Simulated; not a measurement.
# V2Cl4, PBEsol +U: a self-consistent calculation at fixed positions

Program: an electronic-structure code (development build), plane waves with its own PAW datasets. The cell is a known structure type with other elements put in, at an estimated volume. It was generated, and needn't be a real material.

## Input

Lengths are in Å, energies in eV and positions fractional. Keys for the starting density, mixing and convergence are left out.

```yaml
crystal:
  lattice:
    - [5.83185363, 0.0, 0.0]
    - [0.0, 5.83185363, 0.0]
    - [0.0, 0.0, 3.83357876]
  atoms:
    - { symbol: V, position: [0.0, 0.0, 0.0], spin: 3.0 }
    - { symbol: V, position: [0.5, 0.5, 0.5], spin: 3.0 }
    - { symbol: Cl, position: [0.304, 0.304, 0.0] }
    - { symbol: Cl, position: [0.696, 0.696, 0.0] }
    - { symbol: Cl, position: [0.804, 0.196, 0.5] }
    - { symbol: Cl, position: [0.196, 0.804, 0.5] }
kpoints:
  mp_grid: { grid: [3, 3, 5], shift: [0.0, 0.0, 0.0] }
magnetization:
  spin_polarized: true
scf:
  occupations: { method: fermi_dirac, width: 0.0835 }
hamiltonian:
  pseudopotentials: { kind: paw }
  xc: pbesol
  hubbard:
    projectors: all-electron-ortho-atomic
    sites: [{ species: V, l: d, u_eff: 4.81 }]
basis:
  ecutwfc: 420
```

## Result

- Free energy: -10016.9888 eV per cell, -1669.4981 eV per atom (its zero depends on the PAW datasets)
- Energy extrapolated to zero smearing: -10016.9888 eV per cell
- Valence electrons: 54
- k-points at the start of the run: 9
- Spin: collinear
- Total spin moment of the cell: about 6.0 μB

Electrons near each atom are the smooth valence density's integral over a sphere (radii in Å: V 1.40, Cl 1.28). The spheres may overlap, only waves up to 11 Å⁻¹ are summed, and the values aren't ionic charges. The spin moments are the program's own, from other spheres that don't overlap.

| Atom | Electrons | Spin moment, μB |
|---|---|---|
| V 1 | 11.86 | 2.52 |
| V 2 | 11.86 | 2.52 |
| Cl 3 | 6.29 | -0.02 |
| Cl 4 | 6.29 | -0.02 |
| Cl 5 | 6.29 | -0.02 |
| Cl 6 | 6.29 | -0.02 |

Long-wave Fourier components of the smooth valence density, as the integral over the cell of the density times exp(-iG·r), in electrons:

| h k l | d, Å | Re | Im |
|---|---|---|---|
| 1 1 0 | 4.124 | 21.8 | 0.00 |
| 1 -1 0 | 4.124 | 21.8 | 0.00 |
| 0 1 1 | 3.203 | 12.2 | 0.00 |
| 0 1 -1 | 3.203 | 12.2 | 0.00 |
| 1 0 1 | 3.203 | 12.2 | 0.00 |
| 1 0 -1 | 3.203 | 12.2 | 0.00 |
| 0 2 0 | 2.916 | 5.94 | 0.00 |
| 2 0 0 | 2.916 | 5.94 | 0.00 |
| 1 1 1 | 2.808 | -11.3 | 0.00 |
| 1 1 -1 | 2.808 | -11.3 | 0.00 |
| 1 -1 1 | 2.808 | 11.3 | 0.00 |
| 1 -1 -1 | 2.808 | 11.3 | 0.00 |
| 1 2 0 | 2.608 | 6.62 | 0.00 |
| 1 -2 0 | 2.608 | -6.62 | 0.00 |

This state isn't known to be the ground state.
